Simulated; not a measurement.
# W2YCuO8Se, a composed functional: a self-consistent calculation at fixed positions

Program: an electronic-structure code (development build), plane waves with its own PAW datasets. The cell is a crystal's, with a point defect. It was generated, and needn't be a real material.

## Input

Lengths are in Å, energies in eV and positions fractional. Keys for the starting density, mixing and convergence are left out.

```yaml
crystal:
  lattice:
    - [6.193757, -0.031892, 0.020452]
    - [-2.367124, 5.761501, -0.001281]
    - [-0.232478, -2.19918, 4.664649]
  atoms:
    - { symbol: W, position: [0.041651, 0.611313, 0.389797] }
    - { symbol: W, position: [0.379402, 0.573405, 0.883847] }
    - { symbol: "Y", position: [0.752184, 0.103835, 0.710558] }
    - { symbol: Cu, position: [0.197241, 0.076863, 0.117456] }
    - { symbol: O, position: [0.920886, 0.840051, 0.596227] }
    - { symbol: O, position: [0.787712, 0.379274, 0.08373] }
    - { symbol: O, position: [0.386317, 0.786969, 0.646497] }
    - { symbol: O, position: [0.277, 0.414633, 0.109188] }
    - { symbol: O, position: [0.037639, 0.404615, 0.60541] }
    - { symbol: O, position: [0.237945, 0.834266, 0.201541] }
    - { symbol: O, position: [0.49606, 0.362467, 0.626292] }
    - { symbol: O, position: [0.691667, 0.859154, 0.087124] }
    - { symbol: Se, position: [0.513073, 0.520635, 0.341093] }
kpoints:
  mp_grid: { grid: [3, 4, 4], shift: [0.5, 0.5, 0.5] }
magnetization:
  spin_polarized: false
scf:
  occupations: { method: fermi_dirac }
  lower_state_search: "off"
hamiltonian:
  pseudopotentials: { kind: paw }
  xc: { exchange: rpbe, correlation: pbe }
basis:
  ecutwfc: 420
```

## Result

- Free energy: -41304.7851 eV per cell, -3177.2912 eV per atom (its zero depends on the PAW datasets)
- Energy extrapolated to zero smearing: -41304.6857 eV per cell
- Valence electrons: 122
- k-points at the start of the run: 24
- Spin: not polarised

Electrons near each atom are the smooth valence density's integral over a sphere (radii in Å: W 1.40, Y 1.40, Cu 1.40, O 0.95, Se 1.40). The spheres may overlap, only waves up to 11 Å⁻¹ are summed, and the values aren't ionic charges.

| Atom | Electrons |
|---|---|
| W 1 | 13.10 |
| W 2 | 13.37 |
| Y 3 | 9.12 |
| Cu 4 | 18.77 |
| O 5 | 5.74 |
| O 6 | 5.84 |
| O 7 | 5.76 |
| O 8 | 6.19 |
| O 9 | 5.76 |
| O 10 | 5.72 |
| O 11 | 5.71 |
| O 12 | 5.61 |
| Se 13 | 16.38 |

Long-wave Fourier components of the smooth valence density, as its integral over the cell times exp(-iG·r), in electrons:

| h k l | d, Å | Re | Im |
|---|---|---|---|
| 1 0 0 | 5.582 | -6.26 | -20.0 |
| 0 1 0 | 5.203 | -16.1 | 5.96 |
| 1 -1 0 | 5.045 | 12.7 | 4.07 |
| 0 0 1 | 4.668 | 2.52 | -14.3 |
| 0 1 -1 | 4.574 | 12.5 | -12.6 |
| 1 0 -1 | 4.036 | 10.0 | -8.52 |
| 1 -1 1 | 3.871 | -9.86 | -9.58 |
| 1 1 -1 | 3.278 | 13.8 | -19.2 |
| 1 0 1 | 3.251 | -15.8 | -13.7 |
| 1 1 0 | 3.182 | 16.5 | -2.15 |
| 1 -1 -1 | 3.107 | 26.2 | 13.3 |
| 2 -1 0 | 3.074 | -25.1 | -20.1 |
| 1 -2 1 | 2.978 | 19.5 | -14.1 |
| 0 1 1 | 2.913 | 14.3 | -6.05 |

This state isn't known to be the ground state.
